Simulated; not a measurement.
# Si2TeI2, a composed functional: a self-consistent calculation at fixed positions

Program: an electronic-structure code (development build), plane waves with its own PAW datasets. The cell is a crystal's, with a point defect. It was generated, and needn't be a real material.

## Input

Lengths are in Å, energies in eV and positions fractional. Keys for the starting density, mixing and convergence are left out.

```yaml
crystal:
  lattice:
    - [7.310829, 0.011128, -0.109348]
    - [0.347093, 5.781348, 3.763255]
    - [-1.196106, -1.003211, 3.812205]
  atoms:
    - { symbol: Si, position: [0.75319, 0.48996, 0.572467] }
    - { symbol: Si, position: [0.249223, 0.462905, 0.368089] }
    - { symbol: Te, position: [0.109691, 0.250233, 0.948245] }
    - { symbol: I, position: [0.643311, 0.208547, 0.22842] }
    - { symbol: I, position: [0.360559, 0.788694, 0.764625] }
kpoints:
  mp_grid: { grid: [2, 2, 3], shift: [0, 0, 0] }
magnetization:
  spin_polarized: false
scf:
  occupations: { method: methfessel_paxton, width: 0.1927 }
hamiltonian:
  pseudopotentials: { kind: paw }
  xc: { preset: r2scan0, exx: 0.136 }
basis:
  ecutwfc: 500
```

## Result

The hybrid ran on the mesh above. Its free energy and density were then corrected to a 3×3×5 mesh, by adding the change that an r2SCAN run showed between the two meshes.

- Free energy: -23326.4332 eV per cell, -4665.2866 eV per atom (its zero depends on the PAW datasets)
- Valence electrons: 58
- k-points at the start of the run: 8
- Spin: not polarised

Electrons near each atom are the smooth valence density's integral over a sphere (radii in Å: Si 1.40, Te 1.40, I 1.40). The spheres may overlap, only waves up to 11 Å⁻¹ are summed, and the values aren't ionic charges.

| Atom | Electrons |
|---|---|
| Si 1 | 2.68 |
| Si 2 | 2.75 |
| Te 3 | 14.10 |
| I 4 | 15.04 |
| I 5 | 15.06 |

Long-wave Fourier components of the smooth valence density, as its integral over the cell times exp(-iG·r), in electrons:

| h k l | d, Å | Re | Im |
|---|---|---|---|
| 1 0 0 | 6.893 | -8.19 | -8.93 |
| 0 1 0 | 6.551 | 1.74 | -14.7 |
| 1 1 0 | 5.128 | 7.96 | -10.2 |
| 1 -1 0 | 4.442 | -15.7 | 10.1 |
| 1 0 -1 | 3.854 | -12.6 | -9.31 |
| 0 1 1 | 3.790 | -16.7 | -10.6 |
| 1 -1 -1 | 3.748 | 14.8 | 6.34 |
| 0 0 1 | 3.725 | 10.6 | 3.29 |
| 2 0 0 | 3.446 | -5.26 | -10.1 |
| 0 2 0 | 3.276 | -26.9 | 0.62 |
| 2 1 0 | 3.247 | -29.0 | -1.29 |
| 1 2 0 | 3.137 | 12.4 | 6.47 |
| 2 0 -1 | 3.091 | 20.0 | -10.8 |
| 1 1 -1 | 3.014 | -23.8 | -4.46 |

This state isn't known to be the ground state.
